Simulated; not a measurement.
# Bi2Na6, PBE with spin-orbit coupling: a self-consistent calculation at fixed positions

Program: an electronic-structure code (development build), plane waves with its own PAW datasets. The cell is strained, with displaced atoms. It was generated, and needn't be a real material.

## Input

Lengths are in Å, energies in eV and positions fractional. Keys for the starting density, mixing and convergence are left out.

```yaml
crystal:
  lattice:
    - [5.541783, -0.003667, -0.005709]
    - [-2.774067, 4.843349, -0.029207]
    - [-0.010118, -0.06561, 9.853012]
  atoms:
    - { symbol: Bi, position: [0.302417, 0.651223, 0.253333] }
    - { symbol: Bi, position: [0.629465, 0.3459, 0.734912] }
    - { symbol: Na, position: [0.013322, 0.006278, 0.272863] }
    - { symbol: Na, position: [0.028797, 0.030818, 0.707571] }
    - { symbol: Na, position: [0.338433, 0.672475, 0.592862] }
    - { symbol: Na, position: [0.620587, 0.274093, 0.104945] }
    - { symbol: Na, position: [0.312387, 0.615133, 0.925539] }
    - { symbol: Na, position: [0.712708, 0.347991, 0.407354] }
kpoints:
  mp_grid: { grid: [4, 4, 2], shift: [0.0, 0.5, 0.0] }
magnetization:
  noncollinear: true
  spin_orbit: true
scf:
  occupations: { method: fermi_dirac }
hamiltonian:
  pseudopotentials: { kind: paw_fr }
  xc: pbe
basis:
  ecutwfc: 420
```

## Result

- Free energy: -33798.2133 eV per cell, -4224.7767 eV per atom (its zero depends on the PAW datasets)
- Energy extrapolated to zero smearing: -33798.2065 eV per cell
- Valence electrons: 84
- k-points at the start of the run: 16
- Spin: spinor wavefunctions, with every site's spin moment under 0.01 μB

Electrons near each atom are the smooth valence density's integral over a sphere (radii in Å: Bi 1.40, Na 1.40). The spheres may overlap, only waves up to 11 Å⁻¹ are summed, and the values aren't ionic charges.

| Atom | Electrons |
|---|---|
| Bi 1 | 12.96 |
| Bi 2 | 12.94 |
| Na 3 | 8.27 |
| Na 4 | 8.28 |
| Na 5 | 8.24 |
| Na 6 | 8.21 |
| Na 7 | 8.21 |
| Na 8 | 8.25 |

Long-wave Fourier components of the smooth valence density, as its integral over the cell times exp(-iG·r), in electrons:

| h k l | d, Å | Re | Im |
|---|---|---|---|
| 0 0 1 | 9.852 | -5.03 | -1.63 |
| 0 0 2 | 4.926 | -24.8 | -4.76 |
| 0 1 0 | 4.841 | -13.1 | -3.88 |
| 1 -1 0 | 4.812 | -9.67 | -0.36 |
| 1 0 0 | 4.807 | -10.9 | -5.47 |
| 0 1 -1 | 4.368 | -6.83 | 0.77 |
| 1 0 -1 | 4.335 | -0.56 | 0.44 |
| 1 -1 1 | 4.332 | 4.49 | 7.67 |
| 0 1 1 | 4.322 | 3.46 | -2.25 |
| 1 -1 -1 | 4.316 | -6.35 | -4.45 |
| 1 0 1 | 4.306 | -7.97 | -6.35 |
| 0 1 -2 | 3.476 | -6.70 | 7.26 |
| 1 0 -2 | 3.455 | -7.77 | -2.74 |
| 1 -1 2 | 3.451 | -13.5 | 3.91 |

This state isn't known to be the ground state.
